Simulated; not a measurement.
# Li2BrSiS4, r2SCAN: a self-consistent calculation at fixed positions

Program: an electronic-structure code (development build), plane waves with its own PAW datasets. The cell is a known structure type with other elements put in, at an estimated volume. It was generated, and needn't be a real material.

## Input

Lengths are in Å, energies in eV and positions fractional. Keys for the starting density, mixing and convergence are left out.

```yaml
crystal:
  lattice:
    - [-3.264259, 3.264259, 3.906573]
    - [3.264259, -3.264259, 3.906573]
    - [3.264259, 3.264259, -3.906573]
  atoms:
    - { symbol: Li, position: [0.75, 0.25, 0.5] }
    - { symbol: Li, position: [0.25, 0.75, 0.5] }
    - { symbol: Br, position: [0.5, 0.5, 0.0] }
    - { symbol: Si, position: [0.0, 0.0, 0.0] }
    - { symbol: S, position: [0.34781, 0.34781, 0.38182] }
    - { symbol: S, position: [0.65219, 0.03401, 0.0] }
    - { symbol: S, position: [0.96599, 0.96599, 0.61818] }
    - { symbol: S, position: [0.03401, 0.65219, 0.0] }
kpoints:
  mp_grid: { grid: [4, 4, 4], shift: [0.0, 0.0, 0.0] }
magnetization:
  spin_polarized: false
scf:
  occupations: { method: fermi_dirac }
  lower_state_search: "off"
hamiltonian:
  pseudopotentials: { kind: paw }
  xc: r2scan
basis:
  ecutwfc: 500
```

## Result

- Free energy: -7470.1820 eV per cell, -933.7728 eV per atom (its zero depends on the PAW datasets)
- Energy extrapolated to zero smearing: -7470.1103 eV per cell
- Valence electrons: 41
- k-points at the start of the run: 13
- Spin: not polarised

Electrons near each atom are the smooth valence density's integral over a sphere (radii in Å: Li 1.40, Br 1.40, Si 1.40, S 1.32). The spheres may overlap, only waves up to 11 Å⁻¹ are summed, and the values aren't ionic charges.

| Atom | Electrons |
|---|---|
| Li 1 | 2.73 |
| Li 2 | 2.73 |
| Br 3 | 5.79 |
| Si 4 | 4.00 |
| S 5 | 5.31 |
| S 6 | 5.31 |
| S 7 | 5.31 |
| S 8 | 5.31 |

Long-wave Fourier components of the smooth valence density, as its integral over the cell times exp(-iG·r), in electrons:

| h k l | d, Å | Re | Im |
|---|---|---|---|
| 0 1 0 | 5.010 | 0.95 | 0.00 |
| 0 1 -1 | 5.010 | 0.95 | 0.00 |
| 1 0 0 | 5.010 | 0.95 | 0.00 |
| 1 0 -1 | 5.010 | 0.95 | 0.00 |
| 0 0 1 | 4.616 | 4.66 | 0.00 |
| 1 -1 0 | 4.616 | 4.66 | 0.00 |
| 1 1 -1 | 3.907 | -4.21 | 0.00 |
| 1 -1 1 | 3.264 | -0.54 | 0.00 |
| 1 -1 -1 | 3.264 | -0.54 | 0.00 |
| 0 2 -1 | 2.982 | 6.93 | -8.32 |
| 1 1 0 | 2.982 | 6.93 | 8.32 |
| 1 1 -2 | 2.982 | 6.93 | 8.32 |
| 2 0 -1 | 2.982 | 6.93 | -8.32 |
| 0 1 1 | 2.735 | -2.92 | 4.70 |

This state isn't known to be the ground state.
